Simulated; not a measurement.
# Al2H8Na2, a composed functional: a self-consistent calculation at fixed positions

Program: an electronic-structure code (development build), plane waves with its own PAW datasets. The cell is strained, with displaced atoms. It was generated, and needn't be a real material.

## Input

Lengths are in Å, energies in eV and positions fractional. Keys for the starting density, mixing and convergence are left out.

```yaml
crystal:
  lattice:
    - [0.087381, 4.957937, 0.019058]
    - [4.949764, 0.087381, 0.015598]
    - [2.500949, 2.501127, -5.663766]
  atoms:
    - { symbol: Al, position: [0.512903, 0.485525, 0.00317] }
    - { symbol: Al, position: [0.250323, 0.75981, 0.48541] }
    - { symbol: H, position: [0.337035, 0.907709, 0.635605] }
    - { symbol: H, position: [0.65817, 0.288795, 0.149822] }
    - { symbol: H, position: [0.039942, 0.42694, 0.66461] }
    - { symbol: H, position: [0.188422, 0.566546, 0.149524] }
    - { symbol: H, position: [0.448824, 0.339798, 0.850673] }
    - { symbol: H, position: [0.095396, 0.962615, 0.348186] }
    - { symbol: H, position: [0.703143, 0.811053, 0.852983] }
    - { symbol: H, position: [0.566757, 0.689946, 0.34412] }
    - { symbol: Na, position: [0.00705, 0.000138, 0.993962] }
    - { symbol: Na, position: [0.747642, 0.245989, 0.502758] }
kpoints:
  mp_grid: { grid: [4, 4, 3], shift: [0.0, 0.0, 0.5] }
magnetization:
  spin_polarized: false
scf:
  occupations: { method: fermi_dirac, width: 0.011 }
  lower_state_search: "off"
hamiltonian:
  pseudopotentials: { kind: paw }
  xc: { exchange: r2scan, correlation: pbesol }
basis:
  ecutwfc: 500
```

## Result

- Free energy: -4197.9967 eV per cell, -349.8331 eV per atom (its zero depends on the PAW datasets)
- Energy extrapolated to zero smearing: -4197.9967 eV per cell
- Valence electrons: 32
- k-points at the start of the run: 26
- Spin: not polarised

Electrons near each atom are the smooth valence density's integral over a sphere (radii in Å: Al 1.40, H 0.66, Na 1.40). The spheres may overlap, only waves up to 11 Å⁻¹ are summed, and the values aren't ionic charges.

| Atom | Electrons |
|---|---|
| Al 1 | 2.63 |
| Al 2 | 2.56 |
| H 3 | 0.72 |
| H 4 | 0.77 |
| H 5 | 0.69 |
| H 6 | 0.71 |
| H 7 | 0.73 |
| H 8 | 0.76 |
| H 9 | 0.71 |
| H 10 | 0.72 |
| Na 11 | 8.19 |
| Na 12 | 8.19 |

Long-wave Fourier components of the smooth valence density, as the integral over the cell of the density times exp(-iG·r), in electrons:

| h k l | d, Å | Re | Im |
|---|---|---|---|
| 0 0 1 | 5.681 | 0.08 | 0.22 |
| 1 0 0 | 4.555 | 5.05 | 5.29 |
| 0 1 0 | 4.546 | 5.73 | -5.56 |
| 1 0 1 | 4.530 | 5.33 | -5.37 |
| 0 1 1 | 4.526 | 5.40 | 5.56 |
| 1 1 1 | 3.565 | 0.09 | -0.21 |
| 1 -1 0 | 3.441 | -0.11 | -0.28 |
| 1 1 0 | 3.033 | 14.4 | -0.21 |
| 1 0 -1 | 3.020 | 5.51 | -5.52 |
| 0 1 -1 | 3.016 | 4.51 | 4.88 |
| 1 1 2 | 3.006 | 14.5 | 0.28 |
| 0 1 2 | 2.998 | 5.24 | -4.61 |
| 1 0 2 | 2.998 | 5.18 | 5.41 |
| 1 -1 -1 | 2.945 | 14.4 | -0.53 |

This state isn't known to be the ground state.
